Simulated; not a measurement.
# Mn2S4Cs4, a composed functional: a self-consistent calculation at fixed positions

Program: an electronic-structure code (development build), plane waves with its own PAW datasets. The cell matches entry 1539893 of the Crystallography Open Database, at 0.993 times its volume per atom.

## Input

Lengths are in Å, energies in eV and positions fractional. Keys for the starting density, mixing and convergence are left out.

```yaml
crystal:
  lattice:
    - [-3.78506429, 6.87336552, 3.19902521]
    - [3.78506429, -6.87336552, 3.19902521]
    - [3.78506429, 6.87336552, -3.19902521]
  atoms:
    - { symbol: Mn, position: [0.25, 0.25, 0.0] }
    - { symbol: Mn, position: [0.75, 0.75, 0.0] }
    - { symbol: S, position: [0.9047, 0.1779, 0.0826] }
    - { symbol: S, position: [0.0953, 0.8221, 0.9174] }
    - { symbol: S, position: [0.5953, 0.6779, 0.2732] }
    - { symbol: S, position: [0.4047, 0.3221, 0.7268] }
    - { symbol: Cs, position: [0.1504, 0.3428, 0.4932] }
    - { symbol: Cs, position: [0.8496, 0.6572, 0.5068] }
    - { symbol: Cs, position: [0.3496, 0.8428, 0.1924] }
    - { symbol: Cs, position: [0.6504, 0.1572, 0.8076] }
kpoints:
  mp_grid: { grid: [3, 4, 3], shift: [0.5, 0.5, 0.0] }
magnetization:
  spin_polarized: false
scf:
  occupations: { method: gaussian, width: 0.0558 }
  lower_state_search: "off"
hamiltonian:
  pseudopotentials: { kind: paw }
  xc: { exchange: { b88: 0.12, pbe: 0.88 }, correlation: lyp }
basis:
  ecutwfc: 420
```

## Result

- Free energy: -34096.9669 eV per cell, -3409.6967 eV per atom (its zero depends on the PAW datasets)
- Energy extrapolated to zero smearing: -34096.9516 eV per cell
- Valence electrons: 90
- k-points at the start of the run: 18
- Spin: not polarised

Electrons near each atom are the smooth valence density's integral over a sphere (radii in Å: Mn 1.40, S 1.32, Cs 1.40). The spheres may overlap, only waves up to 11 Å⁻¹ are summed, and the values aren't ionic charges.

| Atom | Electrons |
|---|---|
| Mn 1 | 14.23 |
| Mn 2 | 14.23 |
| S 3 | 5.28 |
| S 4 | 5.28 |
| S 5 | 5.28 |
| S 6 | 5.28 |
| Cs 7 | 6.69 |
| Cs 8 | 6.69 |
| Cs 9 | 6.69 |
| Cs 10 | 6.69 |

Long-wave Fourier components of the smooth valence density, as its integral over the cell times exp(-iG·r), in electrons:

| h k l | d, Å | Re | Im |
|---|---|---|---|
| 1 -1 1 | 6.873 | 26.6 | 0.00 |
| 0 0 1 | 6.631 | 26.2 | 0.00 |
| 1 -1 0 | 6.631 | 26.2 | 0.00 |
| 2 -1 0 | 3.983 | 1.59 | 0.00 |
| 1 0 1 | 3.983 | -1.59 | 0.00 |
| 0 1 -2 | 3.983 | -1.59 | 0.00 |
| 1 -2 1 | 3.983 | 1.59 | 0.00 |
| 1 -1 2 | 3.920 | 31.6 | 0.00 |
| 2 -2 1 | 3.920 | 31.6 | 0.00 |
| 1 -1 -1 | 3.785 | 7.21 | 0.00 |
| 2 -2 2 | 3.437 | 0.25 | 0.00 |
| 0 0 2 | 3.316 | 20.7 | 0.00 |
| 2 -2 0 | 3.316 | 20.7 | 0.00 |
| 1 1 -1 | 3.199 | 3.84 | 0.00 |

This state isn't known to be the ground state.
